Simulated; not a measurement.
# Cd3Zr, PBEsol: a self-consistent calculation at fixed positions

Program: an electronic-structure code (development build), plane waves with its own PAW datasets. The cell matches entry 2106135 of the Crystallography Open Database, at 1.033 times its volume per atom.

## Input

Lengths are in Å, energies in eV and positions fractional. Keys for the starting density, mixing and convergence are left out.

```yaml
crystal:
  lattice:
    - [4.462857, 0.0, 0.0]
    - [0.0, 4.462857, 0.0]
    - [0.0, 0.0, 4.353588]
  atoms:
    - { symbol: Cd, position: [0.0, 0.5, 0.5] }
    - { symbol: Cd, position: [0.5, 0.0, 0.5] }
    - { symbol: Cd, position: [0.5, 0.5, 0.0] }
    - { symbol: Zr, position: [0.0, 0.0, 0.0] }
kpoints:
  mp_grid: { grid: [4, 4, 4], shift: [0.5, 0.5, 0.0] }
magnetization:
  spin_polarized: false
scf:
  occupations: { method: fermi_dirac, width: 0.1419 }
  lower_state_search: "off"
hamiltonian:
  pseudopotentials: { kind: paw }
  xc: pbesol
basis:
  ecutwfc: 420
```

## Result

- Free energy: -28681.4578 eV per cell, -7170.3644 eV per atom (its zero depends on the PAW datasets)
- Energy extrapolated to zero smearing: -28681.3626 eV per cell
- Valence electrons: 72
- k-points at the start of the run: 9
- Spin: not polarised

Electrons near each atom are the smooth valence density's integral over a sphere (radii in Å: Cd 1.40, Zr 1.40). The spheres may overlap, only waves up to 11 Å⁻¹ are summed, and the values aren't ionic charges.

| Atom | Electrons |
|---|---|
| Cd 1 | 18.82 |
| Cd 2 | 18.82 |
| Cd 3 | 18.81 |
| Zr 4 | 9.88 |

Long-wave Fourier components of the smooth valence density, as its integral over the cell times exp(-iG·r), in electrons:

| h k l | d, Å | Re | Im |
|---|---|---|---|
| 0 1 0 | 4.463 | -8.04 | 0.00 |
| 1 0 0 | 4.463 | -8.04 | 0.00 |
| 0 0 1 | 4.354 | -8.05 | 0.00 |
| 1 1 0 | 3.156 | -7.76 | 0.00 |
| 1 -1 0 | 3.156 | -7.76 | 0.00 |
| 0 1 1 | 3.116 | -7.74 | 0.00 |
| 0 1 -1 | 3.116 | -7.74 | 0.00 |
| 1 0 1 | 3.116 | -7.74 | 0.00 |
| 1 0 -1 | 3.116 | -7.74 | 0.00 |
| 1 1 1 | 2.555 | 40.3 | 0.00 |
| 1 1 -1 | 2.555 | 40.3 | 0.00 |
| 1 -1 1 | 2.555 | 40.3 | 0.00 |
| 1 -1 -1 | 2.555 | 40.3 | 0.00 |
| 0 2 0 | 2.231 | 35.2 | 0.00 |

This state isn't known to be the ground state.
